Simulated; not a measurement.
# H4I6O2K2, PBE: a self-consistent calculation at fixed positions

Program: an electronic-structure code (development build), plane waves with its own PAW datasets. The cell matches entry 2107199 of the Crystallography Open Database, at 1.022 times its volume per atom.

## Input

Lengths are in Å, energies in eV and positions fractional. Keys for the starting density, mixing and convergence are left out.

```yaml
crystal:
  lattice:
    - [4.663027, 0.0, 0.0]
    - [0.0, 10.120854, 0.0]
    - [0.318655, 0.0, 8.709656]
  atoms:
    - { symbol: H, position: [0.3846, 0.7924, 0.3711] }
    - { symbol: H, position: [0.8846, 0.2076, 0.8711] }
    - { symbol: H, position: [0.378, 0.6502, 0.3373] }
    - { symbol: H, position: [0.878, 0.3498, 0.8373] }
    - { symbol: I, position: [0.3887, 0.0316, 0.0] }
    - { symbol: I, position: [0.8887, 0.9684, 0.5] }
    - { symbol: O, position: [0.3961, 0.7334, 0.2915] }
    - { symbol: O, position: [0.8961, 0.2666, 0.7915] }
    - { symbol: I, position: [0.9272, 0.454, 0.4054] }
    - { symbol: I, position: [0.4272, 0.546, 0.9054] }
    - { symbol: K, position: [0.9055, 0.7635, 0.1218] }
    - { symbol: K, position: [0.4055, 0.2365, 0.6218] }
    - { symbol: I, position: [0.1639, 0.2438, 0.2021] }
    - { symbol: I, position: [0.6639, 0.7562, 0.7021] }
kpoints:
  mp_grid: { grid: [4, 2, 2], shift: [0.0, 0.5, 0.5] }
magnetization:
  spin_polarized: false
scf:
  occupations: { method: fermi_dirac }
  lower_state_search: "off"
hamiltonian:
  pseudopotentials: { kind: paw }
  xc: pbe
basis:
  ecutwfc: 420
```

## Result

- Free energy: -49358.3958 eV per cell, -3525.5997 eV per atom (its zero depends on the PAW datasets)
- Energy extrapolated to zero smearing: -49358.3957 eV per cell
- Valence electrons: 136
- k-points at the start of the run: 4
- Spin: not polarised

Electrons near each atom are the smooth valence density's integral over a sphere (radii in Å: H 0.66, I 1.40, O 0.95, K 1.40). The spheres may overlap, only waves up to 11 Å⁻¹ are summed, and the values aren't ionic charges.

| Atom | Electrons |
|---|---|
| H 1 | 1.20 |
| H 2 | 1.20 |
| H 3 | 1.14 |
| H 4 | 1.14 |
| I 5 | 15.06 |
| I 6 | 15.06 |
| O 7 | 6.07 |
| O 8 | 6.07 |
| I 9 | 15.06 |
| I 10 | 15.06 |
| K 11 | 7.81 |
| K 12 | 7.81 |
| I 13 | 14.98 |
| I 14 | 14.98 |

Long-wave Fourier components of the smooth valence density, as its integral over the cell times exp(-iG·r), in electrons:

| h k l | d, Å | Re | Im |
|---|---|---|---|
| 0 1 0 | 10.121 | 1.56 | 0.00 |
| 0 1 1 | 6.602 | -9.58 | -1.44 |
| 0 1 -1 | 6.602 | 9.58 | -1.44 |
| 0 2 0 | 5.060 | -4.93 | 0.00 |
| 0 2 1 | 4.375 | 4.84 | -20.1 |
| 0 2 -1 | 4.375 | -4.84 | -20.1 |
| 0 0 2 | 4.355 | 4.86 | 4.26 |
| 1 1 0 | 4.233 | -20.9 | -15.2 |
| 1 -1 0 | 4.233 | 20.9 | 15.2 |
| 1 0 1 | 4.173 | -40.5 | -47.0 |
| 1 0 -1 | 4.048 | -6.50 | -1.41 |
| 0 1 2 | 4.000 | 15.9 | -24.5 |
| 0 1 -2 | 4.000 | 15.9 | 24.5 |
| 1 1 1 | 3.858 | -5.67 | 2.61 |

This state isn't known to be the ground state.
